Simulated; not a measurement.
# O2Ta2Li3I3, PBE: a self-consistent calculation at fixed positions

Program: an electronic-structure code (development build), plane waves with its own PAW datasets. The cell is a stack of two films. It was generated, and needn't be a real material.

## Input

Lengths are in Å, energies in eV and positions fractional. Keys for the starting density, mixing and convergence are left out.

```yaml
crystal:
  lattice:
    - [3.770296, -0.090865, 0.014359]
    - [1.963839, -3.270671, 0.029356]
    - [0.070138, -0.125078, 18.054918]
  atoms:
    - { symbol: O, position: [0.852042, 0.696086, 0.078762] }
    - { symbol: O, position: [0.151198, 0.01453, 0.182884] }
    - { symbol: Ta, position: [0.178454, 0.989902, 0.02745] }
    - { symbol: Ta, position: [0.550427, 0.322094, 0.12516] }
    - { symbol: Li, position: [0.9972, 0.69054, 0.396301] }
    - { symbol: Li, position: [0.336835, 0.042069, 0.654454] }
    - { symbol: Li, position: [0.684365, 0.360442, 0.911298] }
    - { symbol: I, position: [0.290257, 0.04812, 0.270756] }
    - { symbol: I, position: [0.625105, 0.41838, 0.529634] }
    - { symbol: I, position: [0.992362, 0.70916, 0.785116] }
kpoints:
  mp_grid: { grid: [6, 6, 1], shift: [0.0, 0.5, 0.0] }
magnetization:
  spin_polarized: false
scf:
  occupations: { method: fermi_dirac }
  lower_state_search: "off"
hamiltonian:
  pseudopotentials: { kind: paw }
  xc: pbe
basis:
  ecutwfc: 420
```

## Result

- Free energy: -44149.9014 eV per cell, -4414.9901 eV per atom (its zero depends on the PAW datasets)
- Energy extrapolated to zero smearing: -44149.8262 eV per cell
- Valence electrons: 98
- k-points at the start of the run: 18
- Spin: not polarised

Electrons near each atom are the smooth valence density's integral over a sphere (radii in Å: O 0.95, Ta 1.40, Li 1.40, I 1.40). The spheres may overlap, only waves up to 11 Å⁻¹ are summed, and the values aren't ionic charges.

| Atom | Electrons |
|---|---|
| O 1 | 5.66 |
| O 2 | 5.95 |
| Ta 3 | 11.17 |
| Ta 4 | 11.24 |
| Li 5 | 2.34 |
| Li 6 | 2.31 |
| Li 7 | 2.56 |
| I 8 | 15.83 |
| I 9 | 15.13 |
| I 10 | 15.11 |

Long-wave Fourier components of the smooth valence density, as its integral over the cell times exp(-iG·r), in electrons:

| h k l | d, Å | Re | Im |
|---|---|---|---|
| 0 0 1 | 18.053 | 12.7 | -14.3 |
| 0 0 2 | 9.027 | -3.40 | -17.4 |
| 0 0 3 | 6.018 | -16.0 | -6.22 |
| 0 0 4 | 4.513 | 20.2 | -27.3 |
| 0 0 5 | 3.611 | -4.17 | 3.60 |
| 1 1 0 | 3.323 | 8.05 | -5.55 |
| 1 1 1 | 3.276 | -19.8 | 2.80 |
| 1 1 -1 | 3.260 | 13.5 | 1.87 |
| 0 1 0 | 3.222 | 4.95 | -0.34 |
| 1 0 0 | 3.186 | 2.35 | -6.16 |
| 0 1 1 | 3.179 | -1.76 | -10.6 |
| 0 1 -1 | 3.165 | 23.5 | 20.4 |
| 1 0 -1 | 3.138 | 22.8 | -16.0 |
| 1 0 1 | 3.137 | -2.53 | 3.13 |

This state isn't known to be the ground state.
